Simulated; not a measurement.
# Mg2Sb2Ba, a composed functional: a self-consistent calculation at fixed positions

Program: an electronic-structure code (development build), plane waves with its own PAW datasets. The cell is strained, with displaced atoms. It was generated, and needn't be a real material.

## Input

Lengths are in Å, energies in eV and positions fractional. Keys for the starting density, mixing and convergence are left out.

```yaml
crystal:
  lattice:
    - [2.380573, 4.355825, 0.028895]
    - [-2.267986, 4.290823, -0.098559]
    - [0.216431, -0.068299, 8.262466]
  atoms:
    - { symbol: Mg, position: [0.35702, 0.316938, 0.639511] }
    - { symbol: Mg, position: [0.697582, 0.616231, 0.379951] }
    - { symbol: Sb, position: [0.341144, 0.341735, 0.283652] }
    - { symbol: Sb, position: [0.711567, 0.685636, 0.720408] }
    - { symbol: Ba, position: [0.007531, 0.988885, 0.996666] }
kpoints:
  mp_grid: { grid: [3, 3, 1], shift: [0, 0, 0] }
magnetization:
  spin_polarized: false
scf:
  occupations: { method: fermi_dirac }
hamiltonian:
  pseudopotentials: { kind: paw }
  xc: { exchange: pbe, correlation: pbe, exx: { coeff: 0.221 } }
basis:
  ecutwfc: 420
```

## Result

The hybrid ran on the mesh above. Its free energy and density were then corrected to a 4×5×2 mesh, by adding the change that a PBE run showed between the two meshes.

- Free energy: -22780.4362 eV per cell, -4556.0872 eV per atom (its zero depends on the PAW datasets)
- Valence electrons: 60
- k-points at the start of the run: 5
- Spin: not polarised

Electrons near each atom are the smooth valence density's integral over a sphere (radii in Å: Mg 1.40, Sb 1.40, Ba 1.40). The spheres may overlap, only waves up to 11 Å⁻¹ are summed, and the values aren't ionic charges.

| Atom | Electrons |
|---|---|
| Mg 1 | 8.91 |
| Mg 2 | 8.86 |
| Sb 3 | 13.22 |
| Sb 4 | 13.29 |
| Ba 5 | 7.32 |

Long-wave Fourier components of the smooth valence density, as its integral over the cell times exp(-iG·r), in electrons:

| h k l | d, Å | Re | Im |
|---|---|---|---|
| 0 0 1 | 8.252 | -9.93 | 0.99 |
| 1 1 0 | 4.322 | -15.2 | 3.46 |
| 1 0 0 | 4.138 | -11.0 | 2.53 |
| 0 0 2 | 4.126 | -16.3 | 0.88 |
| 0 1 0 | 4.043 | -14.3 | -0.64 |
| 1 1 -1 | 3.856 | 6.19 | 4.76 |
| 1 1 1 | 3.801 | 17.5 | -4.64 |
| 1 0 1 | 3.759 | 2.15 | -0.47 |
| 0 1 -1 | 3.713 | 22.0 | -2.01 |
| 1 0 -1 | 3.641 | 19.9 | -2.88 |
| 0 1 1 | 3.554 | 3.65 | 4.16 |
| 1 1 -2 | 3.011 | 6.43 | -5.59 |
| 1 0 2 | 2.982 | 4.45 | 1.02 |
| 0 1 -2 | 2.971 | 16.2 | 3.85 |

This state isn't known to be the ground state.
